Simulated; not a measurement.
# Bi2F4, a composed functional: a self-consistent calculation at fixed positions

Program: an electronic-structure code (development build), plane waves with its own PAW datasets. The cell is a known structure type with other elements put in, at an estimated volume. It was generated, and needn't be a real material.

## Input

Lengths are in Å, energies in eV and positions fractional. Keys for the starting density, mixing and convergence are left out.

```yaml
crystal:
  lattice:
    - [3.803939, 0.0, 0.0]
    - [0.0, 5.252402, 0.0]
    - [0.619103, 0.0, 5.277486]
  atoms:
    - { symbol: Bi, position: [0.0, 0.0, 0.0] }
    - { symbol: Bi, position: [0.5, 0.5, 0.5] }
    - { symbol: F, position: [0.9607, 0.2968, 0.2951] }
    - { symbol: F, position: [0.5393, 0.7968, 0.2049] }
    - { symbol: F, position: [0.0393, 0.7032, 0.7049] }
    - { symbol: F, position: [0.4607, 0.2032, 0.7951] }
kpoints:
  mp_grid: { grid: [5, 4, 4], shift: [0.5, 0.5, 0.5] }
magnetization:
  spin_polarized: false
scf:
  occupations: { method: fermi_dirac, width: 0.0222 }
  lower_state_search: "off"
hamiltonian:
  pseudopotentials: { kind: paw }
  xc:
    exchange: { pbe: { weight: 1.0, kappa: 0.588, mu: 0.2551 } }
    correlation: pbesol
basis:
  ecutwfc: 420
```

## Result

- Free energy: -28163.5714 eV per cell, -4693.9286 eV per atom (its zero depends on the PAW datasets)
- Energy extrapolated to zero smearing: -28163.5674 eV per cell
- Valence electrons: 58
- k-points at the start of the run: 20
- Spin: not polarised

Electrons near each atom are the smooth valence density's integral over a sphere (radii in Å: Bi 1.40, F 0.96). The spheres may overlap, only waves up to 11 Å⁻¹ are summed, and the values aren't ionic charges.

| Atom | Electrons |
|---|---|
| Bi 1 | 12.75 |
| Bi 2 | 12.75 |
| F 3 | 6.72 |
| F 4 | 6.72 |
| F 5 | 6.72 |
| F 6 | 6.72 |

Long-wave Fourier components of the smooth valence density, as its integral over the cell times exp(-iG·r), in electrons:

| h k l | d, Å | Re | Im |
|---|---|---|---|
| 0 1 1 | 3.723 | 20.8 | 0.00 |
| 0 1 -1 | 3.723 | 20.8 | 0.00 |
| 1 0 1 | 3.257 | 16.1 | 0.00 |
| 1 1 0 | 3.067 | 9.93 | 0.00 |
| 1 -1 0 | 3.067 | 9.93 | 0.00 |
| 1 0 -1 | 2.915 | 4.56 | 0.00 |
| 1 1 1 | 2.768 | -19.8 | 0.00 |
| 1 -1 1 | 2.768 | 19.8 | 0.00 |
| 0 0 2 | 2.639 | -3.55 | 0.00 |
| 0 2 0 | 2.626 | -3.33 | 0.00 |
| 1 1 -1 | 2.549 | 16.3 | 0.00 |
| 1 -1 -1 | 2.549 | -16.3 | 0.00 |
| 0 1 2 | 2.358 | 9.81 | 0.00 |
| 0 1 -2 | 2.358 | -9.81 | 0.00 |

This state isn't known to be the ground state.
